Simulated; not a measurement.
# CuO4C4H4, r2SCAN: a self-consistent calculation at fixed positions

Program: an electronic-structure code (development build), plane waves with its own PAW datasets. The cell is a known structure type with other elements put in, at an estimated volume. It was generated, and needn't be a real material.

## Input

Lengths are in Å, energies in eV and positions fractional. Keys for the starting density, mixing and convergence are left out.

```yaml
crystal:
  lattice:
    - [3.78278737, 2.98448735, 0.0]
    - [3.78278737, -2.98448735, 0.0]
    - [1.98005635, 0.0, -5.91433436]
  atoms:
    - { symbol: Cu, position: [0.9956, 0.0044, 0.0] }
    - { symbol: O, position: [0.8061, 0.2007, 0.7488] }
    - { symbol: O, position: [0.7993, 0.1939, 0.2512] }
    - { symbol: C, position: [0.392, 0.414, 0.5863] }
    - { symbol: C, position: [0.586, 0.608, 0.4137] }
    - { symbol: H, position: [0.231, 0.538, 0.6679] }
    - { symbol: H, position: [0.462, 0.769, 0.3321] }
    - { symbol: H, position: [0.299541, 0.301958, 0.50174] }
    - { symbol: H, position: [0.698042, 0.700459, 0.49826] }
    - { symbol: C, position: [0.5435, 0.1941, 0.7576] }
    - { symbol: C, position: [0.8059, 0.4565, 0.2424] }
    - { symbol: O, position: [0.4096, 0.0128, 0.9029] }
    - { symbol: O, position: [0.9872, 0.5904, 0.0971] }
kpoints:
  mp_grid: { grid: [4, 4, 3], shift: [0.5, 0.5, 0.5] }
magnetization:
  spin_polarized: false
scf:
  occupations: { method: fermi_dirac }
  lower_state_search: "off"
hamiltonian:
  pseudopotentials: { kind: paw }
  xc: r2scan
basis:
  ecutwfc: 500
```

## Result

- Free energy: -9972.7953 eV per cell, -767.1381 eV per atom (its zero depends on the PAW datasets)
- Energy extrapolated to zero smearing: -9972.6857 eV per cell
- Valence electrons: 63
- k-points at the start of the run: 16
- Spin: not polarised

Electrons near each atom are the smooth valence density's integral over a sphere (radii in Å: Cu 1.40, O 0.95, C 1.06, H 0.66). The spheres may overlap, only waves up to 11 Å⁻¹ are summed, and the values aren't ionic charges.

| Atom | Electrons |
|---|---|
| Cu 1 | 18.94 |
| O 2 | 5.99 |
| O 3 | 5.99 |
| C 4 | 4.88 |
| C 5 | 4.88 |
| H 6 | 1.03 |
| H 7 | 1.03 |
| H 8 | 0.90 |
| H 9 | 0.90 |
| C 10 | 5.64 |
| C 11 | 5.64 |
| O 12 | 6.00 |
| O 13 | 6.00 |

Long-wave Fourier components of the smooth valence density, as its integral over the cell times exp(-iG·r), in electrons:

| h k l | d, Å | Re | Im |
|---|---|---|---|
| 0 0 1 | 5.914 | 18.3 | 0.00 |
| 0 1 0 | 4.588 | 12.6 | -10.3 |
| 1 0 0 | 4.588 | 12.6 | 10.3 |
| 0 1 1 | 4.045 | 27.6 | 8.49 |
| 1 0 1 | 4.045 | 27.6 | -8.49 |
| 1 1 1 | 3.618 | 1.91 | 0.00 |
| 1 1 0 | 3.587 | 17.1 | 0.00 |
| 0 1 -1 | 3.314 | 14.6 | -6.26 |
| 1 0 -1 | 3.314 | 14.6 | 6.26 |
| 1 -1 0 | 2.985 | 3.55 | -0.44 |
| 0 0 2 | 2.957 | 7.41 | 0.00 |
| 0 1 2 | 2.753 | 10.6 | 18.5 |
| 1 0 2 | 2.753 | 10.6 | -18.5 |
| 1 1 2 | 2.750 | 11.0 | 0.00 |

This state isn't known to be the ground state.
